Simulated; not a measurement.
# Cu4Y4O8, PBE +U: a self-consistent calculation at fixed positions

Program: an electronic-structure code (development build), plane waves with its own PAW datasets. The cell is a known structure type with other elements put in, at an estimated volume. It was generated, and needn't be a real material.

## Input

Lengths are in Å, energies in eV and positions fractional. Keys for the starting density, mixing and convergence are left out.

```yaml
crystal:
  lattice:
    - [0.0, 5.88833266, 0.0]
    - [3.39963472, 0.0, 0.0]
    - [0.0, 0.0, 12.04798685]
  atoms:
    - { symbol: Cu, position: [0.33335, 0.99995, 0.25] }
    - { symbol: Cu, position: [0.83335, 0.49995, 0.25] }
    - { symbol: Cu, position: [0.16665, 0.49995, 0.75] }
    - { symbol: Cu, position: [0.66665, 0.99995, 0.75] }
    - { symbol: "Y", position: [0.0, 0.0, 0.0] }
    - { symbol: "Y", position: [0.5, 0.5, 0.0] }
    - { symbol: "Y", position: [0.0, 0.0, 0.5] }
    - { symbol: "Y", position: [0.5, 0.5, 0.5] }
    - { symbol: O, position: [0.33335, 0.99995, 0.08953] }
    - { symbol: O, position: [0.83335, 0.49995, 0.08953] }
    - { symbol: O, position: [0.16665, 0.49995, 0.58953] }
    - { symbol: O, position: [0.66665, 0.99995, 0.58953] }
    - { symbol: O, position: [0.33335, 0.99995, 0.41047] }
    - { symbol: O, position: [0.83335, 0.49995, 0.41047] }
    - { symbol: O, position: [0.1667, 0.5, 0.91047] }
    - { symbol: O, position: [0.6667, 0.0, 0.91047] }
kpoints:
  mp_grid: { grid: [3, 5, 2], shift: [0.5, 0.0, 0.0] }
magnetization:
  spin_polarized: true
scf:
  occupations: { method: fermi_dirac }
hamiltonian:
  pseudopotentials: { kind: paw }
  xc: pbe
  hubbard:
    projectors: all-electron-ortho-atomic
    sites:
      - { species: Cu, l: d, u_eff: 2.94 }
      - { species: O, l: p, u_eff: 2.5 }
basis:
  ecutwfc: 420
```

## Result

- Free energy: -46442.8999 eV per cell, -2902.6812 eV per atom (its zero depends on the PAW datasets)
- Energy extrapolated to zero smearing: -46442.8999 eV per cell
- Valence electrons: 168
- k-points at the start of the run: 16
- Spin: collinear, with every site's spin moment under 0.01 μB

Electrons near each atom are the smooth valence density's integral over a sphere (radii in Å: Cu 1.40, Y 1.40, O 0.95). The spheres may overlap, only waves up to 11 Å⁻¹ are summed, and the values aren't ionic charges.

| Atom | Electrons |
|---|---|
| Cu 1 | 18.55 |
| Cu 2 | 18.55 |
| Cu 3 | 18.55 |
| Cu 4 | 18.55 |
| Y 5 | 9.17 |
| Y 6 | 9.17 |
| Y 7 | 9.17 |
| Y 8 | 9.17 |
| O 9 | 5.78 |
| O 10 | 5.78 |
| O 11 | 5.78 |
| O 12 | 5.78 |
| O 13 | 5.78 |
| O 14 | 5.78 |
| O 15 | 5.78 |
| O 16 | 5.78 |

Long-wave Fourier components of the smooth valence density, as its integral over the cell times exp(-iG·r), in electrons:

| h k l | d, Å | Re | Im |
|---|---|---|---|
| 0 0 2 | 6.024 | -15.7 | 0.00 |
| 0 0 4 | 3.012 | 56.9 | 0.00 |
| 1 1 0 | 2.944 | -26.3 | -0.01 |
| 1 -1 0 | 2.944 | -26.3 | 0.01 |
| 2 0 0 | 2.944 | -26.3 | 0.00 |
| 1 1 1 | 2.860 | -65.6 | -0.02 |
| 1 1 -1 | 2.860 | 65.6 | 0.02 |
| 1 -1 1 | 2.860 | -65.6 | 0.02 |
| 1 -1 -1 | 2.860 | 65.6 | -0.02 |
| 2 0 1 | 2.860 | 65.6 | 0.00 |
| 2 0 -1 | 2.860 | -65.6 | 0.00 |
| 1 1 2 | 2.645 | 38.4 | 0.01 |
| 1 1 -2 | 2.645 | 38.4 | 0.00 |
| 1 -1 2 | 2.645 | 38.4 | -0.01 |

This state isn't known to be the ground state.
